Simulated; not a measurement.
# RbF6TlCs2, a composed functional: a self-consistent calculation at fixed positions

Program: an electronic-structure code (development build), plane waves with its own PAW datasets. The cell is a known structure type with other elements put in, at an estimated volume. It was generated, and needn't be a real material.

## Input

Lengths are in Å, energies in eV and positions fractional. Keys for the starting density, mixing and convergence are left out.

```yaml
crystal:
  lattice:
    - [0.0, 4.821857, 4.821857]
    - [4.821857, 0.0, 4.821857]
    - [4.821857, 4.821857, 0.0]
  atoms:
    - { symbol: Rb, position: [0.5, 0.5, 0.5] }
    - { symbol: F, position: [0.77, 0.23, 0.23] }
    - { symbol: F, position: [0.23, 0.77, 0.23] }
    - { symbol: F, position: [0.23, 0.77, 0.77] }
    - { symbol: F, position: [0.77, 0.23, 0.77] }
    - { symbol: F, position: [0.23, 0.23, 0.77] }
    - { symbol: F, position: [0.77, 0.77, 0.23] }
    - { symbol: Tl, position: [0.0, 0.0, 0.0] }
    - { symbol: Cs, position: [0.25, 0.25, 0.25] }
    - { symbol: Cs, position: [0.75, 0.75, 0.75] }
kpoints:
  mp_grid: { grid: [3, 3, 3], shift: [0.0, 0.0, 0.0] }
magnetization:
  spin_polarized: false
scf:
  occupations: { method: gaussian, width: 0.0241 }
  lower_state_search: "off"
hamiltonian:
  pseudopotentials: { kind: paw }
  xc: { exchange: rpbe, correlation: lyp }
basis:
  ecutwfc: 420
```

## Result

- Free energy: -30946.0820 eV per cell, -3094.6082 eV per atom (its zero depends on the PAW datasets)
- Energy extrapolated to zero smearing: -30946.0820 eV per cell
- Valence electrons: 82
- k-points at the start of the run: 4
- Spin: not polarised

Electrons near each atom are the smooth valence density's integral over a sphere (radii in Å: Rb 1.40, F 0.96, Tl 1.40, Cs 1.40). The spheres may overlap, only waves up to 11 Å⁻¹ are summed, and the values aren't ionic charges.

| Atom | Electrons |
|---|---|
| Rb 1 | 7.54 |
| F 2 | 6.67 |
| F 3 | 6.67 |
| F 4 | 6.67 |
| F 5 | 6.67 |
| F 6 | 6.67 |
| F 7 | 6.67 |
| Tl 8 | 11.16 |
| Cs 9 | 6.67 |
| Cs 10 | 6.67 |

Long-wave Fourier components of the smooth valence density, as its integral over the cell times exp(-iG·r), in electrons:

| h k l | d, Å | Re | Im |
|---|---|---|---|
| 0 0 1 | 5.568 | 8.38 | 0.00 |
| 0 1 0 | 5.568 | 8.38 | 0.00 |
| 1 0 0 | 5.568 | 8.38 | 0.00 |
| 1 1 1 | 5.568 | 8.38 | 0.00 |
| 0 1 1 | 4.822 | 18.3 | 0.00 |
| 1 0 1 | 4.822 | 18.3 | 0.00 |
| 1 1 0 | 4.822 | 18.3 | 0.00 |
| 0 1 -1 | 3.410 | 9.06 | 0.00 |
| 1 0 -1 | 3.410 | 9.06 | 0.00 |
| 1 1 2 | 3.410 | 9.06 | 0.00 |
| 1 2 1 | 3.410 | 9.06 | 0.00 |
| 1 -1 0 | 3.410 | 9.06 | 0.00 |
| 2 1 1 | 3.410 | 9.06 | 0.00 |
| 0 1 2 | 2.908 | 1.33 | 0.00 |

This state isn't known to be the ground state.
